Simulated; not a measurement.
# NiO5, a composed functional: a self-consistent calculation at fixed positions

Program: an electronic-structure code (development build), plane waves with its own PAW datasets. The system is an isolated atom, molecule or cluster in a periodic box.

## Input

Lengths are in Å, energies in eV and positions fractional. Keys for the starting density, mixing and convergence are left out.

```yaml
crystal:
  lattice:
    - [13.969995, 0.0, 0.0]
    - [0.0, 13.380462, 0.0]
    - [0.0, 0.0, 13.254278]
  atoms:
    - { symbol: Ni, position: [0.503133498, 0.509168686, 0.500052568], spin: 2 }
    - { symbol: O, position: [0.617772228, 0.526911853, 0.438392765] }
    - { symbol: O, position: [0.54591992, 0.429305649, 0.597132336] }
    - { symbol: O, position: [0.501981029, 0.39906844, 0.427745799] }
    - { symbol: O, position: [0.463293928, 0.60093156, 0.402867664] }
    - { symbol: O, position: [0.382227772, 0.495277999, 0.561019987] }
kpoints:
  mp_grid: { grid: [1, 1, 1], shift: [0.0, 0.0, 0.0] }
magnetization:
  spin_polarized: true
scf:
  occupations: { method: gaussian, width: 0.0102 }
hamiltonian:
  pseudopotentials: { kind: paw }
  xc: { exchange: rpw86, correlation: none }
basis:
  ecutwfc: 420
```

## Result

- Free energy: -8643.9990 eV per cell, -1440.6665 eV per atom (its zero depends on the PAW datasets)
- Energy extrapolated to zero smearing: -8643.9990 eV per cell
- Valence electrons: 48
- k-points at the start of the run: 1
- Spin: collinear
- Total spin moment of the cell: about 8.0 μB

Electrons near each atom are the smooth valence density's integral over a sphere (radii in Å: Ni 1.38, O 0.95). The spheres may overlap, only waves up to 11 Å⁻¹ are summed, and the values aren't ionic charges. The spin moments are the program's own, from other spheres that don't overlap.

| Atom | Electrons | Spin moment, μB |
|---|---|---|
| Ni 1 | 19.08 | 1.22 |
| O 2 | 5.25 | 1.03 |
| O 3 | 5.27 | 1.00 |
| O 4 | 5.25 | 1.35 |
| O 5 | 5.22 | 1.05 |
| O 6 | 5.21 | 1.09 |

Long-wave Fourier components of the smooth valence density, as its integral over the cell times exp(-iG·r), in electrons:

| h k l | d, Å | Re | Im |
|---|---|---|---|
| 1 0 0 | 13.970 | -43.6 | 0.76 |
| 0 1 0 | 13.380 | -44.1 | -0.72 |
| 0 0 1 | 13.254 | -43.4 | -2.64 |
| 1 1 0 | 9.663 | 40.7 | 0.14 |
| 1 -1 0 | 9.663 | 39.2 | -1.69 |
| 1 0 1 | 9.615 | 40.8 | 1.98 |
| 1 0 -1 | 9.615 | 38.2 | -3.30 |
| 0 1 1 | 9.416 | 42.5 | 2.32 |
| 0 1 -1 | 9.416 | 37.7 | -1.12 |
| 1 1 1 | 7.808 | -40.5 | -1.70 |
| 1 1 -1 | 7.808 | -33.3 | 1.50 |
| 1 -1 1 | 7.808 | -35.3 | -0.46 |
| 1 -1 -1 | 7.808 | -36.5 | 3.34 |
| 2 0 0 | 6.985 | 33.0 | -1.38 |

This state isn't known to be the ground state.
